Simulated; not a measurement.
# Co2O2Br2, PBEsol: a self-consistent calculation at fixed positions

Program: an electronic-structure code (development build), plane waves with its own PAW datasets. The cell is a known structure type with other elements put in, at an estimated volume. It was generated, and needn't be a real material.

## Input

Lengths are in Å, energies in eV and positions fractional. Keys for the starting density, mixing and convergence are left out.

```yaml
crystal:
  lattice:
    - [3.68766108, 0.0, 0.0]
    - [0.0, 3.39553027, 0.0]
    - [0.0, 0.0, 8.30526987]
  atoms:
    - { symbol: Co, position: [0.25, 0.75, 0.1108] }
    - { symbol: Co, position: [0.75, 0.25, 0.8892] }
    - { symbol: O, position: [0.25, 0.25, 0.945] }
    - { symbol: O, position: [0.75, 0.75, 0.055] }
    - { symbol: Br, position: [0.25, 0.25, 0.328] }
    - { symbol: Br, position: [0.75, 0.75, 0.672] }
kpoints:
  mp_grid: { grid: [5, 5, 2], shift: [0.5, 0.5, 0.5] }
magnetization:
  spin_polarized: false
scf:
  occupations: { method: fermi_dirac }
  lower_state_search: "off"
hamiltonian:
  pseudopotentials: { kind: paw }
  xc: pbesol
basis:
  ecutwfc: 420
```

## Result

- Free energy: -16778.6809 eV per cell, -2796.4468 eV per atom (its zero depends on the PAW datasets)
- Energy extrapolated to zero smearing: -16778.5909 eV per cell
- Valence electrons: 60
- k-points at the start of the run: 9
- Spin: not polarised

Electrons near each atom are the smooth valence density's integral over a sphere (radii in Å: Co 1.39, O 0.95, Br 1.40). The spheres may overlap, only waves up to 11 Å⁻¹ are summed, and the values aren't ionic charges.

| Atom | Electrons |
|---|---|
| Co 1 | 16.89 |
| Co 2 | 16.89 |
| O 3 | 5.57 |
| O 4 | 5.57 |
| Br 5 | 6.01 |
| Br 6 | 6.01 |

Long-wave Fourier components of the smooth valence density, as its integral over the cell times exp(-iG·r), in electrons:

| h k l | d, Å | Re | Im |
|---|---|---|---|
| 0 0 1 | 8.305 | 29.8 | 0.00 |
| 0 0 2 | 4.153 | 7.91 | 0.00 |
| 1 0 1 | 3.370 | -19.6 | 0.00 |
| 1 0 -1 | 3.370 | 19.6 | 0.00 |
| 0 1 1 | 3.143 | 13.9 | 0.00 |
| 0 1 -1 | 3.143 | -13.9 | 0.00 |
| 0 0 3 | 2.768 | -2.87 | 0.00 |
| 1 0 2 | 2.757 | -14.4 | 0.00 |
| 1 0 -2 | 2.757 | 14.4 | 0.00 |
| 0 1 2 | 2.629 | 31.4 | 0.00 |
| 0 1 -2 | 2.629 | -31.4 | 0.00 |
| 1 1 0 | 2.498 | 11.2 | 0.00 |
| 1 -1 0 | 2.498 | -11.2 | 0.00 |
| 1 1 1 | 2.392 | 11.4 | 0.00 |

This state isn't known to be the ground state.
